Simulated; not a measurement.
# F6YBa2Na, r2SCAN: a self-consistent calculation at fixed positions

Program: an electronic-structure code (development build), plane waves with its own PAW datasets. The cell is a known structure type with other elements put in, at an estimated volume. It was generated, and needn't be a real material.

## Input

Lengths are in Å, energies in eV and positions fractional. Keys for the starting density, mixing and convergence are left out.

```yaml
crystal:
  lattice:
    - [0.0, 4.36314, 4.36314]
    - [4.36314, 0.0, 4.36314]
    - [4.36314, 4.36314, 0.0]
  atoms:
    - { symbol: F, position: [0.75, 0.25, 0.25] }
    - { symbol: F, position: [0.25, 0.75, 0.25] }
    - { symbol: F, position: [0.25, 0.75, 0.75] }
    - { symbol: F, position: [0.75, 0.25, 0.75] }
    - { symbol: F, position: [0.25, 0.25, 0.75] }
    - { symbol: F, position: [0.75, 0.75, 0.25] }
    - { symbol: "Y", position: [0.0, 0.0, 0.0] }
    - { symbol: Ba, position: [0.25, 0.25, 0.25] }
    - { symbol: Ba, position: [0.75, 0.75, 0.75] }
    - { symbol: Na, position: [0.5, 0.5, 0.5] }
kpoints:
  mp_grid: { grid: [4, 4, 4], shift: [0.0, 0.0, 0.0] }
magnetization:
  spin_polarized: false
scf:
  occupations: { method: fermi_dirac }
  lower_state_search: "off"
hamiltonian:
  pseudopotentials: { kind: paw }
  xc: r2scan
basis:
  ecutwfc: 500
```

## Result

- Free energy: -22151.2057 eV per cell, -2215.1206 eV per atom (its zero depends on the PAW datasets)
- Energy extrapolated to zero smearing: -22151.0950 eV per cell
- Valence electrons: 82
- k-points at the start of the run: 8
- Spin: not polarised

Electrons near each atom are the smooth valence density's integral over a sphere (radii in Å: F 0.96, Y 1.40, Ba 1.40, Na 1.40). The spheres may overlap, only waves up to 11 Å⁻¹ are summed, and the values aren't ionic charges.

| Atom | Electrons |
|---|---|
| F 1 | 6.74 |
| F 2 | 6.74 |
| F 3 | 6.74 |
| F 4 | 6.74 |
| F 5 | 6.74 |
| F 6 | 6.74 |
| Y 7 | 9.16 |
| Ba 8 | 7.38 |
| Ba 9 | 7.38 |
| Na 10 | 8.71 |

Long-wave Fourier components of the smooth valence density, as its integral over the cell times exp(-iG·r), in electrons:

| h k l | d, Å | Re | Im |
|---|---|---|---|
| 0 0 1 | 5.038 | 0.09 | 0.00 |
| 0 1 0 | 5.038 | 0.09 | 0.00 |
| 1 0 0 | 5.038 | 0.09 | 0.00 |
| 1 1 1 | 5.038 | 0.09 | 0.00 |
| 0 1 1 | 4.363 | 16.1 | 0.00 |
| 1 0 1 | 4.363 | 16.1 | 0.00 |
| 1 1 0 | 4.363 | 16.1 | 0.00 |
| 0 1 -1 | 3.085 | 8.13 | 0.00 |
| 1 0 -1 | 3.085 | 8.13 | 0.00 |
| 1 1 2 | 3.085 | 8.13 | 0.00 |
| 1 2 1 | 3.085 | 8.13 | 0.00 |
| 1 -1 0 | 3.085 | 8.13 | 0.00 |
| 2 1 1 | 3.085 | 8.13 | 0.00 |
| 0 1 2 | 2.631 | -1.78 | 0.00 |

This state isn't known to be the ground state.
